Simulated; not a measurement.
# Cu2Be4, PBE0: a self-consistent calculation at fixed positions

Program: an electronic-structure code (development build), plane waves with its own PAW datasets. The cell is a known structure type with other elements put in, then strained and with its atoms displaced. It was generated, and needn't be a real material.

## Input

Lengths are in Å, energies in eV and positions fractional. Keys for the starting density, mixing and convergence are left out.

```yaml
crystal:
  lattice:
    - [-0.066209, 2.981002, 2.89963]
    - [3.040255, -0.115542, 2.948963]
    - [2.921385, 2.911465, 0.003328]
  atoms:
    - { symbol: Cu, position: [0.953687, 0.005472, 0.025745] }
    - { symbol: Cu, position: [0.260031, 0.25177, 0.192776] }
    - { symbol: Be, position: [0.673605, 0.599909, 0.605957] }
    - { symbol: Be, position: [0.124315, 0.646829, 0.642082] }
    - { symbol: Be, position: [0.651387, 0.599665, 0.090632] }
    - { symbol: Be, position: [0.614339, 0.149685, 0.632129] }
kpoints:
  mp_grid: { grid: [3, 3, 3], shift: [0, 0, 0] }
magnetization:
  spin_polarized: false
scf:
  occupations: { method: gaussian, width: 0.0491 }
hamiltonian:
  pseudopotentials: { kind: paw }
  xc: pbe0
basis:
  ecutwfc: 420
```

## Result

The hybrid ran on the mesh above. Its free energy and density were then corrected to a 5×5×5 mesh, by adding the change that a PBE run showed between the two meshes.

- Free energy: -13620.1815 eV per cell, -2270.0302 eV per atom (its zero depends on the PAW datasets)
- Valence electrons: 46
- k-points at the start of the run: 14
- Spin: not polarised

Electrons near each atom are the smooth valence density's integral over a sphere (radii in Å: Cu 1.40, Be 1.31). The spheres may overlap, only waves up to 11 Å⁻¹ are summed, and the values aren't ionic charges.

| Atom | Electrons |
|---|---|
| Cu 1 | 19.01 |
| Cu 2 | 19.02 |
| Be 3 | 2.55 |
| Be 4 | 2.49 |
| Be 5 | 2.56 |
| Be 6 | 2.50 |

Long-wave Fourier components of the smooth valence density, as the integral over the cell of the density times exp(-iG·r), in electrons:

| h k l | d, Å | Re | Im |
|---|---|---|---|
| 0 1 0 | 3.547 | 13.9 | -15.1 |
| 1 0 0 | 3.469 | 12.9 | -9.52 |
| 1 1 1 | 3.372 | 9.71 | 15.1 |
| 0 0 1 | 3.367 | 19.5 | -15.5 |
| 0 1 1 | 3.009 | 0.50 | -7.89 |
| 1 0 1 | 2.999 | 0.44 | -2.39 |
| 1 1 0 | 2.922 | -0.40 | 4.73 |
| 1 -1 0 | 2.193 | 23.8 | 3.03 |
| 1 2 1 | 2.115 | 23.4 | 3.99 |
| 0 1 -1 | 2.109 | 22.8 | -2.72 |
| 1 0 -1 | 2.079 | 21.3 | 0.31 |
| 2 1 1 | 2.078 | 22.4 | 7.00 |
| 1 1 2 | 2.062 | 21.0 | 6.12 |
| 0 2 1 | 1.852 | 6.82 | 7.57 |

This state isn't known to be the ground state.
